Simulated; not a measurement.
# BeCaF6, a composed functional: a self-consistent calculation at fixed positions

Program: an electronic-structure code (development build), plane waves with its own PAW datasets. The cell is a known structure type with other elements put in, at an estimated volume. It was generated, and needn't be a real material.

## Input

Lengths are in Å, energies in eV and positions fractional. Keys for the starting density, mixing and convergence are left out.

```yaml
crystal:
  lattice:
    - [2.643349, 4.578414, 0.0]
    - [-2.643349, 4.578414, 0.0]
    - [0.0, -3.052276, 4.674082]
  atoms:
    - { symbol: Be, position: [0.0, 0.0, 0.0] }
    - { symbol: Ca, position: [0.5, 0.5, 0.5] }
    - { symbol: F, position: [0.22, 0.63, 0.775] }
    - { symbol: F, position: [0.925, 0.22, 0.775] }
    - { symbol: F, position: [0.63, 0.925, 0.775] }
    - { symbol: F, position: [0.78, 0.37, 0.225] }
    - { symbol: F, position: [0.075, 0.78, 0.225] }
    - { symbol: F, position: [0.37, 0.075, 0.225] }
kpoints:
  mp_grid: { grid: [4, 4, 4], shift: [0.0, 0.0, 0.5] }
magnetization:
  spin_polarized: false
scf:
  occupations: { method: gaussian, width: 0.0109 }
  lower_state_search: "off"
hamiltonian:
  pseudopotentials: { kind: paw }
  xc: { exchange: r2scan, correlation: pbesol }
basis:
  ecutwfc: 500
```

## Result

- Free energy: -6787.8153 eV per cell, -848.4769 eV per atom (its zero depends on the PAW datasets)
- Energy extrapolated to zero smearing: -6787.8138 eV per cell
- Valence electrons: 54
- k-points at the start of the run: 12
- Spin: not polarised

Electrons near each atom are the smooth valence density's integral over a sphere (radii in Å: Be 1.31, Ca 1.40, F 0.96). The spheres may overlap, only waves up to 11 Å⁻¹ are summed, and the values aren't ionic charges.

| Atom | Electrons |
|---|---|
| Be 1 | 2.25 |
| Ca 2 | 8.49 |
| F 3 | 6.61 |
| F 4 | 6.61 |
| F 5 | 6.61 |
| F 6 | 6.61 |
| F 7 | 6.61 |
| F 8 | 6.61 |

Long-wave Fourier components of the smooth valence density, as its integral over the cell times exp(-iG·r), in electrons:

| h k l | d, Å | Re | Im |
|---|---|---|---|
| 0 0 1 | 4.674 | -0.47 | 0.00 |
| 0 1 0 | 4.352 | -1.36 | 0.00 |
| 1 0 0 | 4.352 | -1.36 | 0.00 |
| 1 1 -1 | 4.352 | -1.36 | 0.00 |
| 0 1 -1 | 3.833 | 10.4 | 0.00 |
| 1 0 -1 | 3.833 | 10.4 | 0.00 |
| 1 1 0 | 3.833 | 10.4 | 0.00 |
| 0 1 1 | 2.783 | 4.15 | 0.00 |
| 1 0 1 | 2.783 | 4.15 | 0.00 |
| 1 1 -2 | 2.783 | 4.15 | 0.00 |
| 1 2 -1 | 2.643 | -8.91 | 0.00 |
| 1 -1 0 | 2.643 | -8.91 | 0.00 |
| 2 1 -1 | 2.643 | -8.91 | 0.00 |
| 0 1 -2 | 2.392 | -7.37 | 0.00 |

This state isn't known to be the ground state.
